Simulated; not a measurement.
# In3Ni2, PBE0: a self-consistent calculation at fixed positions

Program: an electronic-structure code (development build), plane waves with its own PAW datasets. The cell is strained, with displaced atoms. It was generated, and needn't be a real material.

## Input

Lengths are in Å, energies in eV and positions fractional. Keys for the starting density, mixing and convergence are left out.

```yaml
crystal:
  lattice:
    - [2.215976, 3.758661, 0.021794]
    - [-2.250477, 3.77858, -0.005054]
    - [0.032405, 0.011666, 5.106449]
  atoms:
    - { symbol: In, position: [0.011006, 0.005838, 0.996385], spin: 0.0 }
    - { symbol: In, position: [0.333936, 0.329062, 0.643605], spin: 0.0 }
    - { symbol: In, position: [0.657849, 0.661604, 0.346152], spin: 0.0 }
    - { symbol: Ni, position: [0.342945, 0.327922, 0.136212], spin: 2.0 }
    - { symbol: Ni, position: [0.657832, 0.679921, 0.849513], spin: 2.0 }
kpoints:
  mp_grid: { grid: [3, 3, 2], shift: [0, 0, 0] }
magnetization:
  spin_polarized: true
scf:
  occupations: { method: fermi_dirac }
hamiltonian:
  pseudopotentials: { kind: paw }
  xc: pbe0
basis:
  ecutwfc: 420
```

## Result

The hybrid ran on the mesh above. Its free energy and density were then corrected to a 5×5×4 mesh, by adding the change that a PBE run showed between the two meshes.

- Free energy: -28479.9200 eV per cell, -5695.9840 eV per atom (its zero depends on the PAW datasets)
- Valence electrons: 75
- k-points at the start of the run: 10
- Spin: collinear, with every site's spin moment under 0.01 μB

Electrons near each atom are the smooth valence density's integral over a sphere (radii in Å: In 1.40, Ni 1.38). The spheres may overlap, only waves up to 11 Å⁻¹ are summed, and the values aren't ionic charges.

| Atom | Electrons |
|---|---|
| In 1 | 11.62 |
| In 2 | 11.62 |
| In 3 | 11.62 |
| Ni 4 | 17.84 |
| Ni 5 | 17.83 |

Long-wave Fourier components of the smooth valence density, as the integral over the cell of the density times exp(-iG·r), in electrons:

| h k l | d, Å | Re | Im |
|---|---|---|---|
| 0 0 1 | 5.106 | 18.2 | 0.74 |
| 0 1 0 | 3.858 | -13.7 | -0.26 |
| 1 0 0 | 3.827 | -17.1 | -0.83 |
| 1 1 0 | 3.768 | -14.6 | -1.00 |
| 0 1 -1 | 3.090 | 13.3 | -1.27 |
| 1 0 1 | 3.082 | -4.56 | -0.65 |
| 0 1 1 | 3.066 | -4.18 | 0.28 |
| 1 0 -1 | 3.043 | 10.6 | -1.08 |
| 1 1 1 | 3.039 | 11.3 | -1.03 |
| 1 1 -1 | 3.026 | -4.60 | 1.33 |
| 0 0 2 | 2.553 | -2.98 | -0.46 |
| 1 -1 0 | 2.233 | 39.3 | 0.29 |
| 1 2 0 | 2.198 | 38.6 | -1.02 |
| 2 1 0 | 2.181 | 38.4 | -0.72 |

This state isn't known to be the ground state.
